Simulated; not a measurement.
# Cl4Er2Ir8, PBE: a self-consistent calculation at fixed positions

Program: an electronic-structure code (development build), plane waves with its own PAW datasets. The cell is a known structure type with other elements put in, at an estimated volume. It was generated, and needn't be a real material.

## Input

Lengths are in Å, energies in eV and positions fractional. Keys for the starting density, mixing and convergence are left out.

```yaml
crystal:
  lattice:
    - [7.627965, 0.0, 0.0]
    - [0.0, 7.627965, 0.0]
    - [0.0, 0.0, 3.971696]
  atoms:
    - { symbol: Cl, position: [0.216, 0.784, 0.0] }
    - { symbol: Cl, position: [0.716, 0.716, 0.5] }
    - { symbol: Cl, position: [0.784, 0.216, 0.0] }
    - { symbol: Cl, position: [0.284, 0.284, 0.5] }
    - { symbol: Er, position: [0.0, 0.0, 0.5] }
    - { symbol: Er, position: [0.5, 0.5, 0.0] }
    - { symbol: Ir, position: [0.3482, 0.0926, 0.0] }
    - { symbol: Ir, position: [0.4074, 0.8482, 0.5] }
    - { symbol: Ir, position: [0.6518, 0.9074, 0.0] }
    - { symbol: Ir, position: [0.5926, 0.1518, 0.5] }
    - { symbol: Ir, position: [0.8482, 0.4074, 0.5] }
    - { symbol: Ir, position: [0.9074, 0.6518, 0.0] }
    - { symbol: Ir, position: [0.1518, 0.5926, 0.5] }
    - { symbol: Ir, position: [0.0926, 0.3482, 0.0] }
kpoints:
  mp_grid: { grid: [3, 3, 5], shift: [0.5, 0.5, 0.5] }
magnetization:
  spin_polarized: false
scf:
  occupations: { method: fermi_dirac }
  lower_state_search: "off"
hamiltonian:
  pseudopotentials: { kind: paw }
  xc: pbe
basis:
  ecutwfc: 420
```

## Result

- Free energy: -123966.0589 eV per cell, -8854.7185 eV per atom (its zero depends on the PAW datasets)
- Energy extrapolated to zero smearing: -123965.3221 eV per cell
- Valence electrons: 208
- k-points at the start of the run: 9
- Spin: not polarised

Electrons near each atom are the smooth valence density's integral over a sphere (radii in Å: Cl 1.28, Er 1.40, Ir 1.40). The spheres may overlap, only waves up to 11 Å⁻¹ are summed, and the values aren't ionic charges.

| Atom | Electrons |
|---|---|
| Cl 1 | 6.49 |
| Cl 2 | 6.49 |
| Cl 3 | 6.49 |
| Cl 4 | 6.49 |
| Er 5 | 19.95 |
| Er 6 | 19.95 |
| Ir 7 | 16.05 |
| Ir 8 | 16.05 |
| Ir 9 | 16.05 |
| Ir 10 | 16.05 |
| Ir 11 | 16.05 |
| Ir 12 | 16.05 |
| Ir 13 | 16.05 |
| Ir 14 | 16.05 |

Long-wave Fourier components of the smooth valence density, as its integral over the cell times exp(-iG·r), in electrons:

| h k l | d, Å | Re | Im |
|---|---|---|---|
| 1 1 0 | 5.394 | -16.5 | 0.00 |
| 1 -1 0 | 5.394 | -16.5 | 0.00 |
| 0 2 0 | 3.814 | 20.3 | 0.00 |
| 2 0 0 | 3.814 | 20.3 | 0.00 |
| 0 1 1 | 3.523 | -16.8 | 0.00 |
| 0 1 -1 | 3.523 | -16.8 | 0.00 |
| 1 0 1 | 3.523 | -16.8 | 0.00 |
| 1 0 -1 | 3.523 | -16.8 | 0.00 |
| 1 2 0 | 3.411 | -3.84 | 0.00 |
| 1 -2 0 | 3.411 | 3.84 | 0.00 |
| 2 1 0 | 3.411 | -3.84 | 0.00 |
| 2 -1 0 | 3.411 | 3.84 | 0.00 |
| 1 1 1 | 3.198 | -23.8 | 0.00 |
| 1 1 -1 | 3.198 | -23.8 | 0.00 |

This state isn't known to be the ground state.
